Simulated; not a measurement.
# Na8F8, PBE: a self-consistent calculation at fixed positions

Program: an electronic-structure code (development build), plane waves with its own PAW datasets. The cell is strained, with displaced atoms. It was generated, and needn't be a real material.

## Input

Lengths are in Å, energies in eV and positions fractional. Keys for the starting density, mixing and convergence are left out.

```yaml
crystal:
  lattice:
    - [-4.658518, 2.254597, 2.462772]
    - [2.196628, -2.306597, 4.712282]
    - [4.755097, 4.793247, -0.090894]
  atoms:
    - { symbol: Na, position: [0.000278, 0.999745, 0.014098] }
    - { symbol: Na, position: [0.015301, 0.996966, 0.504364] }
    - { symbol: Na, position: [0.00558, 0.50446, 0.746607] }
    - { symbol: Na, position: [0.011735, 0.503865, 0.251768] }
    - { symbol: Na, position: [0.491243, 0.749117, 0.122048] }
    - { symbol: Na, position: [0.494995, 0.749041, 0.623401] }
    - { symbol: Na, position: [0.497094, 0.255201, 0.379088] }
    - { symbol: Na, position: [0.49235, 0.248324, 0.878926] }
    - { symbol: F, position: [0.258418, 0.38131, 0.566345] }
    - { symbol: F, position: [0.247128, 0.371776, 0.053459] }
    - { symbol: F, position: [0.248316, 0.87832, 0.303848] }
    - { symbol: F, position: [0.254415, 0.863208, 0.823623] }
    - { symbol: F, position: [0.756784, 0.126266, 0.180821] }
    - { symbol: F, position: [0.751666, 0.118608, 0.690038] }
    - { symbol: F, position: [0.752893, 0.628857, 0.935317] }
    - { symbol: F, position: [0.749759, 0.617055, 0.427915] }
kpoints:
  mp_grid: { grid: [4, 3, 3], shift: [0.5, 0.5, 0.0] }
magnetization:
  spin_polarized: false
scf:
  occupations: { method: fermi_dirac }
  lower_state_search: "off"
hamiltonian:
  pseudopotentials: { kind: paw }
  xc: pbe
basis:
  ecutwfc: 420
```

## Result

- Free energy: -18379.2417 eV per cell, -1148.7026 eV per atom (its zero depends on the PAW datasets)
- Energy extrapolated to zero smearing: -18379.2417 eV per cell
- Valence electrons: 128
- k-points at the start of the run: 18
- Spin: not polarised

Electrons near each atom are the smooth valence density's integral over a sphere (radii in Å: Na 1.40, F 0.96). The spheres may overlap, only waves up to 11 Å⁻¹ are summed, and the values aren't ionic charges.

| Atom | Electrons |
|---|---|
| Na 1 | 8.46 |
| Na 2 | 8.35 |
| Na 3 | 8.41 |
| Na 4 | 8.40 |
| Na 5 | 8.43 |
| Na 6 | 8.39 |
| Na 7 | 8.38 |
| Na 8 | 8.40 |
| F 9 | 6.72 |
| F 10 | 6.72 |
| F 11 | 6.72 |
| F 12 | 6.72 |
| F 13 | 6.71 |
| F 14 | 6.70 |
| F 15 | 6.71 |
| F 16 | 6.71 |

Long-wave Fourier components of the smooth valence density, as its integral over the cell times exp(-iG·r), in electrons:

| h k l | d, Å | Re | Im |
|---|---|---|---|
| 0 0 1 | 6.430 | 1.28 | -0.38 |
| 0 1 0 | 5.636 | -0.59 | 0.95 |
| 1 0 0 | 5.422 | 0.09 | -2.76 |
| 1 0 -1 | 4.954 | 0.23 | 1.02 |
| 0 1 -1 | 4.383 | 1.34 | 0.97 |
| 1 -1 0 | 4.193 | 0.03 | 0.02 |
| 0 1 1 | 4.107 | 1.21 | -0.37 |
| 1 -1 -1 | 3.857 | 0.71 | 1.58 |
| 1 1 0 | 3.673 | 0.96 | 0.85 |
| 1 0 1 | 3.635 | 0.30 | -1.03 |
| 1 1 -1 | 3.599 | 1.24 | 1.31 |
| 1 -1 1 | 3.246 | -1.65 | 0.62 |
| 1 0 -2 | 3.230 | -1.23 | 1.01 |
| 0 0 2 | 3.215 | 0.99 | -1.00 |

This state isn't known to be the ground state.
